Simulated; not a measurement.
# Si2SrRu2, r2SCAN: a self-consistent calculation at fixed positions

Program: an electronic-structure code (development build), plane waves with its own PAW datasets. The cell is a known structure type with other elements put in, then strained and with its atoms displaced. It was generated, and needn't be a real material.

## Input

Lengths are in Å, energies in eV and positions fractional. Keys for the starting density, mixing and convergence are left out.

```yaml
crystal:
  lattice:
    - [0.026718, 4.061549, -0.047906]
    - [3.918808, 0.026718, -0.103937]
    - [2.116247, 2.110267, -5.61929]
  atoms:
    - { symbol: Si, position: [0.405213, 0.377377, 0.241884] }
    - { symbol: Si, position: [0.557948, 0.586713, 0.786011] }
    - { symbol: Sr, position: [0.005673, 0.988818, 0.047148] }
    - { symbol: Ru, position: [0.764624, 0.217973, 0.502048] }
    - { symbol: Ru, position: [0.22583, 0.734551, 0.526678] }
kpoints:
  mp_grid: { grid: [5, 5, 3], shift: [0.5, 0.5, 0.0] }
magnetization:
  spin_polarized: false
scf:
  occupations: { method: fermi_dirac }
  lower_state_search: "off"
hamiltonian:
  pseudopotentials: { kind: paw }
  xc: r2scan
basis:
  ecutwfc: 500
```

## Result

- Free energy: -16616.5251 eV per cell, -3323.3050 eV per atom (its zero depends on the PAW datasets)
- Energy extrapolated to zero smearing: -16616.4624 eV per cell
- Valence electrons: 50
- k-points at the start of the run: 38
- Spin: not polarised

Electrons near each atom are the smooth valence density's integral over a sphere (radii in Å: Si 1.40, Sr 1.40, Ru 1.40). The spheres may overlap, only waves up to 11 Å⁻¹ are summed, and the values aren't ionic charges.

| Atom | Electrons |
|---|---|
| Si 1 | 3.70 |
| Si 2 | 3.67 |
| Sr 3 | 8.22 |
| Ru 4 | 15.27 |
| Ru 5 | 15.27 |

Long-wave Fourier components of the smooth valence density, as its integral over the cell times exp(-iG·r), in electrons:

| h k l | d, Å | Re | Im |
|---|---|---|---|
| 0 0 1 | 5.537 | -19.2 | 0.15 |
| 1 0 1 | 3.841 | 2.53 | -1.96 |
| 1 0 0 | 3.784 | 5.54 | -0.51 |
| 0 1 1 | 3.753 | 0.20 | -1.56 |
| 0 1 0 | 3.632 | 4.21 | 0.26 |
| 1 1 1 | 2.836 | -12.4 | -2.48 |
| 1 -1 0 | 2.801 | -11.7 | 1.70 |
| 0 0 2 | 2.768 | 19.0 | -5.17 |
| 1 0 2 | 2.763 | 4.02 | -2.42 |
| 0 1 2 | 2.758 | 8.28 | -2.24 |
| 1 0 -1 | 2.700 | 1.01 | 0.72 |
| 0 1 -1 | 2.618 | 4.66 | 1.59 |
| 1 1 2 | 2.581 | 19.5 | -2.02 |
| 1 -1 -1 | 2.521 | 19.5 | 0.25 |

This state isn't known to be the ground state.
